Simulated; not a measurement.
# Te4CdAl2, r2SCAN: a self-consistent calculation at fixed positions

Program: an electronic-structure code (development build), plane waves with its own PAW datasets. The cell is strained, with displaced atoms. It was generated, and needn't be a real material.

## Input

Lengths are in Å, energies in eV and positions fractional. Keys for the starting density, mixing and convergence are left out.

```yaml
crystal:
  lattice:
    - [-0.058137, 5.910598, 0.158824]
    - [5.9371, -0.058137, -0.053649]
    - [2.993969, 2.764923, -6.105522]
  atoms:
    - { symbol: Te, position: [0.377597, 0.372495, 0.750616] }
    - { symbol: Te, position: [0.623127, 0.123452, 0.256289] }
    - { symbol: Te, position: [0.879767, 0.877925, 0.74585] }
    - { symbol: Te, position: [0.125505, 0.62388, 0.249252] }
    - { symbol: Cd, position: [0.004516, 0.001127, 0.000965] }
    - { symbol: Al, position: [0.745313, 0.242398, 0.50912] }
    - { symbol: Al, position: [0.494581, 0.507444, 0.003043] }
kpoints:
  mp_grid: { grid: [4, 4, 3], shift: [0.5, 0.0, 0.5] }
magnetization:
  spin_polarized: false
scf:
  occupations: { method: fermi_dirac }
  lower_state_search: "off"
hamiltonian:
  pseudopotentials: { kind: paw }
  xc: r2scan
basis:
  ecutwfc: 500
```

## Result

- Free energy: -37331.3100 eV per cell, -5333.0443 eV per atom (its zero depends on the PAW datasets)
- Energy extrapolated to zero smearing: -37331.3100 eV per cell
- Valence electrons: 90
- k-points at the start of the run: 24
- Spin: not polarised

Electrons near each atom are the smooth valence density's integral over a sphere (radii in Å: Te 1.40, Cd 1.40, Al 1.40). The spheres may overlap, only waves up to 11 Å⁻¹ are summed, and the values aren't ionic charges.

| Atom | Electrons |
|---|---|
| Te 1 | 14.29 |
| Te 2 | 14.28 |
| Te 3 | 14.32 |
| Te 4 | 14.30 |
| Cd 5 | 19.04 |
| Al 6 | 2.15 |
| Al 7 | 2.08 |

Long-wave Fourier components of the smooth valence density, as the integral over the cell of the density times exp(-iG·r), in electrons:

| h k l | d, Å | Re | Im |
|---|---|---|---|
| 0 0 1 | 6.151 | 17.1 | -0.05 |
| 1 0 0 | 5.436 | 15.6 | 0.82 |
| 0 1 1 | 5.382 | 15.3 | 1.93 |
| 0 1 0 | 5.310 | 16.0 | -1.95 |
| 1 0 1 | 5.216 | 15.6 | -2.61 |
| 1 -1 0 | 4.226 | 15.9 | -0.64 |
| 1 1 1 | 4.147 | 15.7 | -0.52 |
| 1 -1 -1 | 3.567 | 16.1 | -43.4 |
| 1 1 0 | 3.479 | 16.5 | 42.0 |
| 1 0 -1 | 3.454 | 14.1 | -1.72 |
| 1 -1 1 | 3.405 | 16.6 | 41.3 |
| 0 1 2 | 3.401 | 14.6 | -0.35 |
| 1 1 2 | 3.399 | 15.4 | -42.4 |
| 0 1 -1 | 3.347 | 12.8 | 0.40 |

This state isn't known to be the ground state.
